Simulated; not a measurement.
# F6TiRb2Rh, a composed functional: a self-consistent calculation at fixed positions

Program: an electronic-structure code (development build), plane waves with its own PAW datasets. The cell is a known structure type with other elements put in, at an estimated volume. It was generated, and needn't be a real material.

## Input

Lengths are in Å, energies in eV and positions fractional. Keys for the starting density, mixing and convergence are left out.

```yaml
crystal:
  lattice:
    - [0.0, 4.32805265, 4.32805265]
    - [4.32805265, 0.0, 4.32805265]
    - [4.32805265, 4.32805265, 0.0]
  atoms:
    - { symbol: F, position: [0.7807, 0.2193, 0.2193] }
    - { symbol: F, position: [0.2193, 0.7807, 0.2193] }
    - { symbol: F, position: [0.2193, 0.7807, 0.7807] }
    - { symbol: F, position: [0.7807, 0.2193, 0.7807] }
    - { symbol: F, position: [0.2193, 0.2193, 0.7807] }
    - { symbol: F, position: [0.7807, 0.7807, 0.2193] }
    - { symbol: Ti, position: [0.0, 0.0, 0.0] }
    - { symbol: Rb, position: [0.25, 0.25, 0.25] }
    - { symbol: Rb, position: [0.75, 0.75, 0.75] }
    - { symbol: Rh, position: [0.5, 0.5, 0.5] }
kpoints:
  mp_grid: { grid: [4, 4, 4], shift: [0.0, 0.0, 0.0] }
magnetization:
  spin_polarized: false
scf:
  occupations: { method: fermi_dirac }
  lower_state_search: "off"
hamiltonian:
  pseudopotentials: { kind: paw }
  xc: { exchange: { pbe: 0.46, rpw86: 0.54 }, correlation: pbe }
basis:
  ecutwfc: 420
```

## Result

- Free energy: -20392.1063 eV per cell, -2039.2106 eV per atom (its zero depends on the PAW datasets)
- Energy extrapolated to zero smearing: -20391.9433 eV per cell
- Valence electrons: 89
- k-points at the start of the run: 8
- Spin: not polarised

Electrons near each atom are the smooth valence density's integral over a sphere (radii in Å: F 0.96, Ti 1.40, Rb 1.40, Rh 1.40). The spheres may overlap, only waves up to 11 Å⁻¹ are summed, and the values aren't ionic charges.

| Atom | Electrons |
|---|---|
| F 1 | 6.72 |
| F 2 | 6.72 |
| F 3 | 6.72 |
| F 4 | 6.72 |
| F 5 | 6.72 |
| F 6 | 6.72 |
| Ti 7 | 12.25 |
| Rb 8 | 7.45 |
| Rb 9 | 7.45 |
| Rh 10 | 15.85 |

Long-wave Fourier components of the smooth valence density, as its integral over the cell times exp(-iG·r), in electrons:

| h k l | d, Å | Re | Im |
|---|---|---|---|
| 0 0 1 | 4.998 | 2.69 | 0.00 |
| 0 1 0 | 4.998 | 2.69 | 0.00 |
| 1 0 0 | 4.998 | 2.69 | 0.00 |
| 1 1 1 | 4.998 | 2.69 | 0.00 |
| 0 1 1 | 4.328 | 24.1 | 0.00 |
| 1 0 1 | 4.328 | 24.1 | 0.00 |
| 1 1 0 | 4.328 | 24.1 | 0.00 |
| 0 1 -1 | 3.060 | 17.3 | 0.00 |
| 1 0 -1 | 3.060 | 17.3 | 0.00 |
| 1 1 2 | 3.060 | 17.3 | 0.00 |
| 1 2 1 | 3.060 | 17.3 | 0.00 |
| 1 -1 0 | 3.060 | 17.3 | 0.00 |
| 2 1 1 | 3.060 | 17.3 | 0.00 |
| 0 1 2 | 2.610 | -4.79 | 0.00 |

This state isn't known to be the ground state.
